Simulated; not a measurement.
# Fe2Cu6, PBE: a self-consistent calculation at fixed positions

Program: an electronic-structure code (development build), plane waves with its own PAW datasets. The cell is a known structure type with other elements put in, at an estimated volume. It was generated, and needn't be a real material.

## Input

Lengths are in Å, energies in eV and positions fractional. Keys for the starting density, mixing and convergence are left out.

```yaml
crystal:
  lattice:
    - [5.057765, 0.0, 0.0]
    - [-2.528883, 1.460051, 4.751465]
    - [2.528883, -4.380154, 0.0]
  atoms:
    - { symbol: Fe, position: [0.0, 0.0, 0.0] }
    - { symbol: Fe, position: [0.5, 0.5, 0.5] }
    - { symbol: Cu, position: [0.1027, 0.25, 0.75] }
    - { symbol: Cu, position: [0.75, 0.25, 0.3973] }
    - { symbol: Cu, position: [0.3973, 0.25, 0.1027] }
    - { symbol: Cu, position: [0.8973, 0.75, 0.25] }
    - { symbol: Cu, position: [0.25, 0.75, 0.6027] }
    - { symbol: Cu, position: [0.6027, 0.75, 0.8973] }
kpoints:
  mp_grid: { grid: [4, 4, 4], shift: [0.0, 0.5, 0.0] }
magnetization:
  spin_polarized: false
scf:
  occupations: { method: fermi_dirac }
  lower_state_search: "off"
hamiltonian:
  pseudopotentials: { kind: paw }
  xc: pbe
basis:
  ecutwfc: 420
```

## Result

- Free energy: -48697.7980 eV per cell, -6087.2247 eV per atom (its zero depends on the PAW datasets)
- Energy extrapolated to zero smearing: -48697.6131 eV per cell
- Valence electrons: 146
- k-points at the start of the run: 10
- Spin: not polarised

Electrons near each atom are the smooth valence density's integral over a sphere (radii in Å: Fe 1.40, Cu 1.40). The spheres may overlap, only waves up to 11 Å⁻¹ are summed, and the values aren't ionic charges.

| Atom | Electrons |
|---|---|
| Fe 1 | 17.73 |
| Fe 2 | 17.73 |
| Cu 3 | 19.08 |
| Cu 4 | 19.08 |
| Cu 5 | 19.08 |
| Cu 6 | 19.08 |
| Cu 7 | 19.08 |
| Cu 8 | 19.08 |

Long-wave Fourier components of the smooth valence density, as its integral over the cell times exp(-iG·r), in electrons:

| h k l | d, Å | Re | Im |
|---|---|---|---|
| 0 1 -1 | 3.732 | 32.0 | 0.00 |
| 1 -1 0 | 3.732 | 32.0 | 0.00 |
| 1 0 1 | 3.732 | 32.0 | 0.00 |
| 1 1 0 | 2.764 | 16.0 | 0.00 |
| 0 1 1 | 2.764 | 16.0 | 0.00 |
| 1 -2 1 | 2.764 | 16.0 | 0.00 |
| 1 0 -1 | 2.529 | -18.8 | 0.00 |
| 1 -1 2 | 2.529 | -18.8 | 0.00 |
| 2 -1 1 | 2.529 | -18.8 | 0.00 |
| 0 2 0 | 2.376 | -57.1 | 0.00 |
| 1 -1 -1 | 2.232 | 62.9 | 0.00 |
| 1 0 2 | 2.232 | -62.9 | 0.00 |
| 1 1 -1 | 2.232 | -62.9 | 0.00 |
| 2 0 1 | 2.232 | 62.9 | 0.00 |

This state isn't known to be the ground state.
